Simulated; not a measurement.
# InDyAg2, r2SCAN: a self-consistent calculation at fixed positions

Program: an electronic-structure code (development build), plane waves with its own PAW datasets. The cell is a known structure type with other elements put in, then strained and with its atoms displaced. It was generated, and needn't be a real material.

## Input

Lengths are in Å, energies in eV and positions fractional. Keys for the starting density, mixing and convergence are left out.

```yaml
crystal:
  lattice:
    - [0.019107, 3.400923, 3.455904]
    - [3.645776, -0.118097, 3.593108]
    - [3.523071, 3.415421, 0.004609]
  atoms:
    - { symbol: In, position: [0.987821, 0.9937, 0.042191] }
    - { symbol: Dy, position: [0.484547, 0.525235, 0.494789] }
    - { symbol: Ag, position: [0.247792, 0.246632, 0.257647] }
    - { symbol: Ag, position: [0.747483, 0.740883, 0.732979] }
kpoints:
  mp_grid: { grid: [5, 4, 5], shift: [0.5, 0.0, 0.5] }
magnetization:
  spin_polarized: false
scf:
  occupations: { method: fermi_dirac }
  lower_state_search: standard
hamiltonian:
  pseudopotentials: { kind: paw }
  xc: r2scan
basis:
  ecutwfc: 500
```

## Result

- Free energy: -31434.4691 eV per cell, -7858.6173 eV per atom (its zero depends on the PAW datasets)
- Energy extrapolated to zero smearing: -31434.2873 eV per cell
- Valence electrons: 71
- k-points at the start of the run: 51
- Spin: not polarised

Electrons near each atom are the smooth valence density's integral over a sphere (radii in Å: In 1.40, Dy 1.40, Ag 1.40). The spheres may overlap, only waves up to 11 Å⁻¹ are summed, and the values aren't ionic charges.

| Atom | Electrons |
|---|---|
| In 1 | 11.47 |
| Dy 2 | 17.84 |
| Ag 3 | 18.11 |
| Ag 4 | 18.13 |

Long-wave Fourier components of the smooth valence density, as its integral over the cell times exp(-iG·r), in electrons:

| h k l | d, Å | Re | Im |
|---|---|---|---|
| 0 1 0 | 4.211 | -6.05 | 2.79 |
| 1 1 1 | 4.025 | -2.81 | -0.71 |
| 0 0 1 | 4.022 | -8.23 | -3.02 |
| 1 0 0 | 3.998 | -5.56 | -0.74 |
| 0 1 1 | 3.572 | -5.63 | -5.66 |
| 1 1 0 | 3.518 | -5.52 | -1.39 |
| 1 0 1 | 3.464 | -5.63 | -1.03 |
| 1 2 1 | 2.557 | 39.1 | -0.07 |
| 1 -1 0 | 2.523 | 38.8 | 2.47 |
| 0 1 -1 | 2.516 | 38.5 | 0.01 |
| 1 0 -1 | 2.459 | 37.8 | 2.43 |
| 1 1 2 | 2.452 | 37.1 | -0.06 |
| 2 1 1 | 2.424 | 37.4 | 2.34 |
| 0 2 1 | 2.194 | -1.88 | 1.96 |

This state isn't known to be the ground state.
